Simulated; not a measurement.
# Ge8Ca4Be8, PBE: a self-consistent calculation at fixed positions

Program: an electronic-structure code (development build), plane waves with its own PAW datasets. The cell is strained, with displaced atoms. It was generated, and needn't be a real material.

## Input

Lengths are in Å, energies in eV and positions fractional. Keys for the starting density, mixing and convergence are left out.

```yaml
crystal:
  lattice:
    - [7.992833, 0.043868, 0.022511]
    - [0.021934, 4.001206, 0.013332]
    - [4.024191, 0.054834, 9.900903]
  atoms:
    - { symbol: Ge, position: [0.462974, 0.214826, 0.3555] }
    - { symbol: Ge, position: [0.954885, 0.264244, 0.355237] }
    - { symbol: Ge, position: [0.062892, 0.694142, 0.63364] }
    - { symbol: Ge, position: [0.569784, 0.766208, 0.627845] }
    - { symbol: Ca, position: [0.26635, 0.262204, 0.745757] }
    - { symbol: Ca, position: [0.765267, 0.271041, 0.744475] }
    - { symbol: Ca, position: [0.271767, 0.751428, 0.257019] }
    - { symbol: Ca, position: [0.740554, 0.697826, 0.260622] }
    - { symbol: Be, position: [0.087094, 0.251967, 0.10569] }
    - { symbol: Be, position: [0.568135, 0.240016, 0.111979] }
    - { symbol: Be, position: [0.441378, 0.720171, 0.885562] }
    - { symbol: Be, position: [0.902159, 0.719696, 0.90507] }
    - { symbol: Ge, position: [0.377881, 0.237884, 0.017646] }
    - { symbol: Ge, position: [0.851393, 0.283048, 0.980766] }
    - { symbol: Ge, position: [0.135001, 0.731985, 0.006369] }
    - { symbol: Ge, position: [0.599098, 0.66494, 0.002199] }
    - { symbol: Be, position: [0.112391, 0.255032, 0.51133] }
    - { symbol: Be, position: [0.637187, 0.202137, 0.505269] }
    - { symbol: Be, position: [0.377319, 0.775521, 0.518572] }
    - { symbol: Be, position: [0.855159, 0.750012, 0.48677] }
kpoints:
  mp_grid: { grid: [3, 5, 2], shift: [0.5, 0.0, 0.5] }
magnetization:
  spin_polarized: false
scf:
  occupations: { method: fermi_dirac }
  lower_state_search: "off"
hamiltonian:
  pseudopotentials: { kind: paw }
  xc: pbe
basis:
  ecutwfc: 420
```

## Result

- Free energy: -42370.0947 eV per cell, -2118.5047 eV per atom (its zero depends on the PAW datasets)
- Energy extrapolated to zero smearing: -42370.0287 eV per cell
- Valence electrons: 168
- k-points at the start of the run: 15
- Spin: not polarised

Electrons near each atom are the smooth valence density's integral over a sphere (radii in Å: Ge 1.40, Ca 1.40, Be 1.31). The spheres may overlap, only waves up to 11 Å⁻¹ are summed, and the values aren't ionic charges.

| Atom | Electrons |
|---|---|
| Ge 1 | 13.06 |
| Ge 2 | 13.09 |
| Ge 3 | 13.14 |
| Ge 4 | 13.29 |
| Ca 5 | 8.49 |
| Ca 6 | 8.58 |
| Ca 7 | 8.56 |
| Ca 8 | 8.53 |
| Be 9 | 2.20 |
| Be 10 | 2.55 |
| Be 11 | 2.22 |
| Be 12 | 2.39 |
| Ge 13 | 13.34 |
| Ge 14 | 13.42 |
| Ge 15 | 13.14 |
| Ge 16 | 13.55 |
| Be 17 | 1.86 |
| Be 18 | 1.98 |
| Be 19 | 1.86 |
| Be 20 | 1.90 |

Long-wave Fourier components of the smooth valence density, as its integral over the cell times exp(-iG·r), in electrons:

| h k l | d, Å | Re | Im |
|---|---|---|---|
| 0 0 1 | 9.889 | 15.5 | -1.94 |
| 1 0 1 | 7.425 | -5.50 | 1.67 |
| 1 0 0 | 7.396 | -5.57 | 1.02 |
| 1 0 2 | 5.100 | -8.06 | 2.74 |
| 1 0 -1 | 5.072 | -1.00 | -5.31 |
| 0 0 2 | 4.945 | 15.0 | -1.32 |
| 0 1 0 | 4.001 | -13.3 | -2.06 |
| 2 0 1 | 3.996 | -3.26 | -0.33 |
| 0 1 1 | 3.717 | -15.8 | -5.58 |
| 2 0 2 | 3.712 | -11.0 | -3.26 |
| 0 1 -1 | 3.700 | 0.27 | 0.20 |
| 2 0 0 | 3.698 | 8.84 | -1.61 |
| 1 0 3 | 3.553 | -8.45 | 2.48 |
| 1 1 1 | 3.541 | 7.68 | -3.96 |

This state isn't known to be the ground state.
